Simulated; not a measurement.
# Sr2Pd2As2, HSE06: a self-consistent calculation at fixed positions

Program: an electronic-structure code (development build), plane waves with its own PAW datasets. The cell is a known structure type with other elements put in, then strained and with its atoms displaced. It was generated, and needn't be a real material.

## Input

Lengths are in Å, energies in eV and positions fractional. Keys for the starting density, mixing and convergence are left out.

```yaml
crystal:
  lattice:
    - [4.294392, -0.006431, -0.011861]
    - [-2.152765, 3.726953, 0.001621]
    - [-0.021713, -0.00911, 7.913705]
  atoms:
    - { symbol: Sr, position: [0.998495, 0.998448, 0.988003] }
    - { symbol: Sr, position: [0.975121, 0.987818, 0.495073] }
    - { symbol: Pd, position: [0.325978, 0.664973, 0.745914] }
    - { symbol: Pd, position: [0.655616, 0.322126, 0.253382] }
    - { symbol: As, position: [0.342867, 0.670802, 0.248469] }
    - { symbol: As, position: [0.679593, 0.329364, 0.747324] }
kpoints:
  mp_grid: { grid: [3, 3, 1], shift: [0, 0, 0] }
magnetization:
  spin_polarized: false
scf:
  occupations: { method: fermi_dirac, width: 0.0306 }
hamiltonian:
  pseudopotentials: { kind: paw }
  xc: hse06
basis:
  ecutwfc: 420
```

## Result

The hybrid ran on the mesh above. Its free energy and density were then corrected to a 5×5×3 mesh, by adding the change that a PBE run showed between the two meshes.

- Free energy: -30764.4449 eV per cell, -5127.4075 eV per atom (its zero depends on the PAW datasets)
- Valence electrons: 86
- k-points at the start of the run: 5
- Spin: not polarised

Electrons near each atom are the smooth valence density's integral over a sphere (radii in Å: Sr 1.40, Pd 1.40, As 1.40). The spheres may overlap, only waves up to 11 Å⁻¹ are summed, and the values aren't ionic charges.

| Atom | Electrons |
|---|---|
| Sr 1 | 8.11 |
| Sr 2 | 8.12 |
| Pd 3 | 17.53 |
| Pd 4 | 17.51 |
| As 5 | 14.29 |
| As 6 | 14.33 |

Long-wave Fourier components of the smooth valence density, as its integral over the cell times exp(-iG·r), in electrons:

| h k l | d, Å | Re | Im |
|---|---|---|---|
| 0 0 1 | 7.914 | -0.91 | 0.38 |
| 0 0 2 | 3.957 | -39.0 | 0.57 |
| 1 -1 0 | 3.725 | -14.5 | 1.07 |
| 0 1 0 | 3.724 | -12.2 | -0.02 |
| 1 0 0 | 3.715 | -13.5 | 0.96 |
| 1 -1 -1 | 3.375 | 3.80 | 1.22 |
| 0 1 -1 | 3.372 | 3.63 | 0.55 |
| 1 0 -1 | 3.371 | -2.63 | -3.81 |
| 0 1 1 | 3.366 | -2.99 | -0.83 |
| 1 -1 1 | 3.366 | -3.06 | -1.66 |
| 1 0 1 | 3.356 | 3.36 | 1.89 |
| 1 -1 -2 | 2.717 | 28.3 | -1.37 |
| 1 0 -2 | 2.716 | 28.8 | -0.42 |
| 0 1 -2 | 2.715 | 26.4 | -0.41 |

This state isn't known to be the ground state.
